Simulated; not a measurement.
# Sn4Ca2Be4, a composed functional: a self-consistent calculation at fixed positions

Program: an electronic-structure code (development build), plane waves with its own PAW datasets. The cell is a known structure type with other elements put in, then strained and with its atoms displaced. It was generated, and needn't be a real material.

## Input

Lengths are in Å, energies in eV and positions fractional. Keys for the starting density, mixing and convergence are left out.

```yaml
crystal:
  lattice:
    - [4.31162, 0.015102, 0.012229]
    - [0.015102, 4.339092, -0.034635]
    - [0.030177, -0.085467, 10.616453]
  atoms:
    - { symbol: Sn, position: [0.247266, 0.247722, 0.370671] }
    - { symbol: Sn, position: [0.75441, 0.755508, 0.63299] }
    - { symbol: Ca, position: [0.243281, 0.242514, 0.748109] }
    - { symbol: Ca, position: [0.750961, 0.748051, 0.249029] }
    - { symbol: Be, position: [0.25505, 0.250381, 0.111159] }
    - { symbol: Be, position: [0.746742, 0.754777, 0.892569] }
    - { symbol: Sn, position: [0.746348, 0.254114, 0.99794] }
    - { symbol: Sn, position: [0.246195, 0.739812, 0.998651] }
    - { symbol: Be, position: [0.75504, 0.250911, 0.502748] }
    - { symbol: Be, position: [0.245174, 0.75095, 0.500532] }
kpoints:
  mp_grid: { grid: [4, 4, 2], shift: [0.0, 0.0, 0.5] }
magnetization:
  spin_polarized: false
scf:
  occupations: { method: gaussian, width: 0.2581 }
  lower_state_search: "off"
hamiltonian:
  pseudopotentials: { kind: paw }
  xc: { exchange: { rpbe: 0.86, slater: 0.14 }, correlation: pbe }
basis:
  ecutwfc: 420
```

## Result

- Free energy: -28006.4162 eV per cell, -2800.6416 eV per atom (its zero depends on the PAW datasets)
- Energy extrapolated to zero smearing: -28006.3710 eV per cell
- Valence electrons: 84
- k-points at the start of the run: 16
- Spin: not polarised

Electrons near each atom are the smooth valence density's integral over a sphere (radii in Å: Sn 1.40, Ca 1.40, Be 1.31). The spheres may overlap, only waves up to 11 Å⁻¹ are summed, and the values aren't ionic charges.

| Atom | Electrons |
|---|---|
| Sn 1 | 12.40 |
| Sn 2 | 12.40 |
| Ca 3 | 8.41 |
| Ca 4 | 8.40 |
| Be 5 | 1.94 |
| Be 6 | 2.01 |
| Sn 7 | 12.51 |
| Sn 8 | 12.51 |
| Be 9 | 1.67 |
| Be 10 | 1.67 |

Long-wave Fourier components of the smooth valence density, as its integral over the cell times exp(-iG·r), in electrons:

| h k l | d, Å | Re | Im |
|---|---|---|---|
| 0 0 1 | 10.615 | 7.64 | 0.50 |
| 0 0 2 | 5.308 | 8.56 | 0.17 |
| 0 1 0 | 4.339 | -0.14 | -0.01 |
| 1 0 0 | 4.311 | 0.84 | 0.01 |
| 0 1 -1 | 4.039 | 1.20 | -0.28 |
| 1 0 1 | 4.003 | -2.93 | 0.66 |
| 0 1 1 | 3.994 | -3.63 | 0.88 |
| 1 0 -1 | 3.987 | 2.12 | -0.02 |
| 0 0 3 | 3.538 | 30.9 | 0.17 |
| 0 1 -2 | 3.386 | -17.5 | -0.22 |
| 1 0 2 | 3.356 | 16.0 | -0.47 |
| 1 0 -2 | 3.337 | -16.4 | -0.28 |
| 0 1 2 | 3.333 | 15.2 | -0.56 |
| 1 1 0 | 3.069 | -11.3 | 0.45 |

This state isn't known to be the ground state.
